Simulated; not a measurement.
# FeSnCu2S4, PBEsol: a self-consistent calculation at fixed positions

Program: an electronic-structure code (development build), plane waves with its own PAW datasets. The cell is strained, with displaced atoms. It was generated, and needn't be a real material.

## Input

Lengths are in Å, energies in eV and positions fractional. Keys for the starting density, mixing and convergence are left out.

```yaml
crystal:
  lattice:
    - [-0.005194, 5.457495, -0.013075]
    - [5.474961, -0.005194, 0.057851]
    - [2.678066, 2.738992, -5.294121]
  atoms:
    - { symbol: Fe, position: [0.942309, 0.976828, 0.054734] }
    - { symbol: Sn, position: [0.504312, 0.482328, 0.002625] }
    - { symbol: Cu, position: [0.26132, 0.746446, 0.504137] }
    - { symbol: Cu, position: [0.719459, 0.215777, 0.513365] }
    - { symbol: S, position: [0.312915, 0.387605, 0.780592] }
    - { symbol: S, position: [0.618588, 0.151394, 0.294967] }
    - { symbol: S, position: [0.849461, 0.906067, 0.727294] }
    - { symbol: S, position: [0.0954, 0.564173, 0.324814] }
kpoints:
  mp_grid: { grid: [4, 4, 4], shift: [0.0, 0.5, 0.5] }
magnetization:
  spin_polarized: false
scf:
  occupations: { method: fermi_dirac, width: 0.0121 }
  lower_state_search: "off"
hamiltonian:
  pseudopotentials: { kind: paw }
  xc: pbesol
basis:
  ecutwfc: 420
```

## Result

- Free energy: -27114.5839 eV per cell, -3389.3230 eV per atom (its zero depends on the PAW datasets)
- Energy extrapolated to zero smearing: -27114.5810 eV per cell
- Valence electrons: 92
- k-points at the start of the run: 32
- Spin: not polarised

Electrons near each atom are the smooth valence density's integral over a sphere (radii in Å: Fe 1.40, Sn 1.40, Cu 1.40, S 1.32). The spheres may overlap, only waves up to 11 Å⁻¹ are summed, and the values aren't ionic charges.

| Atom | Electrons |
|---|---|
| Fe 1 | 15.26 |
| Sn 2 | 12.47 |
| Cu 3 | 18.72 |
| Cu 4 | 19.42 |
| S 5 | 5.44 |
| S 6 | 5.90 |
| S 7 | 5.47 |
| S 8 | 5.35 |

Long-wave Fourier components of the smooth valence density, as the integral over the cell of the density times exp(-iG·r), in electrons:

| h k l | d, Å | Re | Im |
|---|---|---|---|
| 0 0 1 | 5.316 | -12.9 | -2.52 |
| 0 1 0 | 4.909 | 4.89 | -1.06 |
| 1 0 1 | 4.864 | 6.07 | 0.51 |
| 1 0 0 | 4.846 | -1.10 | 4.89 |
| 0 1 1 | 4.825 | -1.09 | -3.10 |
| 1 -1 0 | 3.868 | -10.3 | 6.24 |
| 1 1 1 | 3.861 | -9.04 | -3.09 |
| 1 -1 1 | 3.155 | 49.3 | 4.19 |
| 1 1 0 | 3.141 | 45.1 | 22.2 |
| 1 1 2 | 3.107 | 46.4 | -9.77 |
| 1 -1 -1 | 3.101 | 51.8 | -4.86 |
| 0 1 -1 | 3.004 | -0.59 | 2.35 |
| 1 0 2 | 2.979 | 2.12 | -3.56 |
| 1 0 -1 | 2.966 | 3.76 | 7.02 |

This state isn't known to be the ground state. Spin polarisation was switched off, and a magnetic state may lie much lower.
